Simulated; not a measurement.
# Ba3In2Br2O5, PBE: a self-consistent calculation at fixed positions

Program: an electronic-structure code (development build), plane waves with its own PAW datasets. The cell is strained, with displaced atoms. It was generated, and needn't be a real material.

## Input

Lengths are in Å, energies in eV and positions fractional. Keys for the starting density, mixing and convergence are left out.

```yaml
crystal:
  lattice:
    - [-0.035999, 4.277844, -0.036152]
    - [4.294741, -0.035999, 0.010266]
    - [2.098178, 2.230772, -13.041103]
  atoms:
    - { symbol: Ba, position: [0.381271, 0.542837, 0.99555] }
    - { symbol: Ba, position: [0.371768, 0.334458, 0.308122] }
    - { symbol: Ba, position: [0.710028, 0.616885, 0.664267] }
    - { symbol: In, position: [0.084789, 0.083008, 0.841497] }
    - { symbol: In, position: [0.88096, 0.87007, 0.15774] }
    - { symbol: Br, position: [0.152666, 0.221521, 0.580226] }
    - { symbol: Br, position: [0.841914, 0.88527, 0.403821] }
    - { symbol: O, position: [0.559543, 0.086774, 0.815367] }
    - { symbol: O, position: [0.111271, 0.52474, 0.829692] }
    - { symbol: O, position: [0.344668, 0.90665, 0.181345] }
    - { symbol: O, position: [0.903398, 0.457094, 0.183706] }
    - { symbol: O, position: [0.013055, 0.969266, 0.990754] }
kpoints:
  mp_grid: { grid: [4, 4, 2], shift: [0.0, 0.0, 0.0] }
magnetization:
  spin_polarized: false
scf:
  occupations: { method: fermi_dirac }
  lower_state_search: "off"
hamiltonian:
  pseudopotentials: { kind: paw }
  xc: pbe
basis:
  ecutwfc: 420
```

## Result

- Free energy: -37456.6412 eV per cell, -3121.3868 eV per atom (its zero depends on the PAW datasets)
- Energy extrapolated to zero smearing: -37456.6402 eV per cell
- Valence electrons: 100
- k-points at the start of the run: 20
- Spin: not polarised

Electrons near each atom are the smooth valence density's integral over a sphere (radii in Å: Ba 1.40, In 1.40, Br 1.40, O 0.95). The spheres may overlap, only waves up to 11 Å⁻¹ are summed, and the values aren't ionic charges.

| Atom | Electrons |
|---|---|
| Ba 1 | 7.41 |
| Ba 2 | 7.44 |
| Ba 3 | 7.41 |
| In 4 | 12.10 |
| In 5 | 12.12 |
| Br 6 | 6.21 |
| Br 7 | 6.18 |
| O 8 | 5.63 |
| O 9 | 5.69 |
| O 10 | 5.63 |
| O 11 | 5.79 |
| O 12 | 5.73 |

Long-wave Fourier components of the smooth valence density, as its integral over the cell times exp(-iG·r), in electrons:

| h k l | d, Å | Re | Im |
|---|---|---|---|
| 0 0 1 | 13.027 | 19.6 | -0.79 |
| 0 0 2 | 6.513 | -14.6 | 0.50 |
| 0 0 3 | 4.342 | -17.2 | 5.25 |
| 0 1 0 | 4.240 | 10.4 | 1.68 |
| 0 1 1 | 4.234 | 15.5 | 4.32 |
| 1 0 1 | 4.232 | 12.8 | -4.79 |
| 1 0 0 | 4.209 | 16.6 | -3.99 |
| 1 0 2 | 3.863 | 12.0 | -4.11 |
| 0 1 -1 | 3.856 | -2.30 | 5.08 |
| 0 1 2 | 3.842 | 12.2 | 7.44 |
| 1 0 -1 | 3.812 | 2.59 | -6.45 |
| 1 0 3 | 3.333 | -5.58 | 1.58 |
| 0 1 -2 | 3.321 | -10.7 | -2.16 |
| 0 1 3 | 3.307 | -7.13 | -3.08 |

This state isn't known to be the ground state.
